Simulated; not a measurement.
# Al13, PBEsol: a self-consistent calculation at fixed positions

Program: an electronic-structure code (development build), plane waves with its own PAW datasets. The cell is a slab in vacuum. It was generated, and needn't be a real material.

## Input

Lengths are in Å, energies in eV and positions fractional. Keys for the starting density, mixing and convergence are left out.

```yaml
crystal:
  lattice:
    - [2.874001, 0.0, 0.0]
    - [-0.002732, 2.895859, 0.0]
    - [0.0, 0.0, 41.40089749]
  atoms:
    - { symbol: Al, position: [0.250387, 0.746155, 0.20530956] }
    - { symbol: Al, position: [0.786004, 0.200308, 0.2518931] }
    - { symbol: Al, position: [0.186845, 0.68101, 0.2986906] }
    - { symbol: Al, position: [0.790467, 0.261283, 0.34939352] }
    - { symbol: Al, position: [0.285583, 0.767613, 0.40116723] }
    - { symbol: Al, position: [0.768822, 0.215398, 0.44965077] }
    - { symbol: Al, position: [0.292088, 0.735706, 0.49700311] }
    - { symbol: Al, position: [0.794493, 0.227198, 0.54479975] }
    - { symbol: Al, position: [0.263197, 0.7263, 0.59818169] }
    - { symbol: Al, position: [0.785604, 0.179394, 0.6439084] }
    - { symbol: Al, position: [0.283197, 0.716544, 0.69639461] }
    - { symbol: Al, position: [0.815316, 0.252996, 0.74225542] }
    - { symbol: Al, position: [0.310139, 0.723521, 0.79469044] }
kpoints:
  mp_grid: { grid: [6, 6, 1], shift: [0.5, 0.5, 0.0] }
magnetization:
  spin_polarized: false
scf:
  occupations: { method: fermi_dirac, width: 0.027 }
  lower_state_search: "off"
hamiltonian:
  pseudopotentials: { kind: paw }
  xc: pbesol
efield:
  axis: 3
  dipole_correction: true
basis:
  ecutwfc: 420
```

## Result

- Free energy: -6817.4511 eV per cell, -524.4193 eV per atom (its zero depends on the PAW datasets)
- Energy extrapolated to zero smearing: -6817.4414 eV per cell
- Valence electrons: 39
- k-points at the start of the run: 18
- Spin: not polarised

Electrons near each atom are the smooth valence density's integral over a sphere (radii in Å: Al 1.40). The spheres may overlap, only waves up to 11 Å⁻¹ are summed, and the values aren't ionic charges.

| Atom | Electrons |
|---|---|
| Al 1 | 1.96 |
| Al 2 | 2.20 |
| Al 3 | 2.14 |
| Al 4 | 2.05 |
| Al 5 | 2.07 |
| Al 6 | 2.14 |
| Al 7 | 2.15 |
| Al 8 | 2.05 |
| Al 9 | 2.10 |
| Al 10 | 2.11 |
| Al 11 | 2.11 |
| Al 12 | 2.11 |
| Al 13 | 1.86 |

Long-wave Fourier components of the smooth valence density, as its integral over the cell times exp(-iG·r), in electrons:

| h k l | d, Å | Re | Im |
|---|---|---|---|
| 0 0 1 | 41.401 | -17.5 | -0.27 |
| 0 0 2 | 20.700 | -7.35 | -0.14 |
| 0 0 3 | 13.800 | 1.44 | 0.24 |
| 0 0 4 | 10.350 | 4.92 | 0.40 |
| 0 0 5 | 8.280 | 1.66 | -0.63 |
| 0 0 6 | 6.900 | -1.56 | 0.20 |
| 0 0 7 | 5.914 | -2.10 | -0.13 |
| 0 0 8 | 5.175 | -0.13 | 0.33 |
| 0 0 9 | 4.600 | 0.44 | 0.13 |
| 0 0 10 | 4.140 | 1.35 | -0.75 |
| 0 0 11 | 3.764 | 0.39 | 0.53 |
| 0 0 12 | 3.450 | -1.21 | 0.05 |
| 0 0 13 | 3.185 | -0.51 | -0.16 |
| 0 0 14 | 2.957 | 0.36 | 0.09 |

This state isn't known to be the ground state.
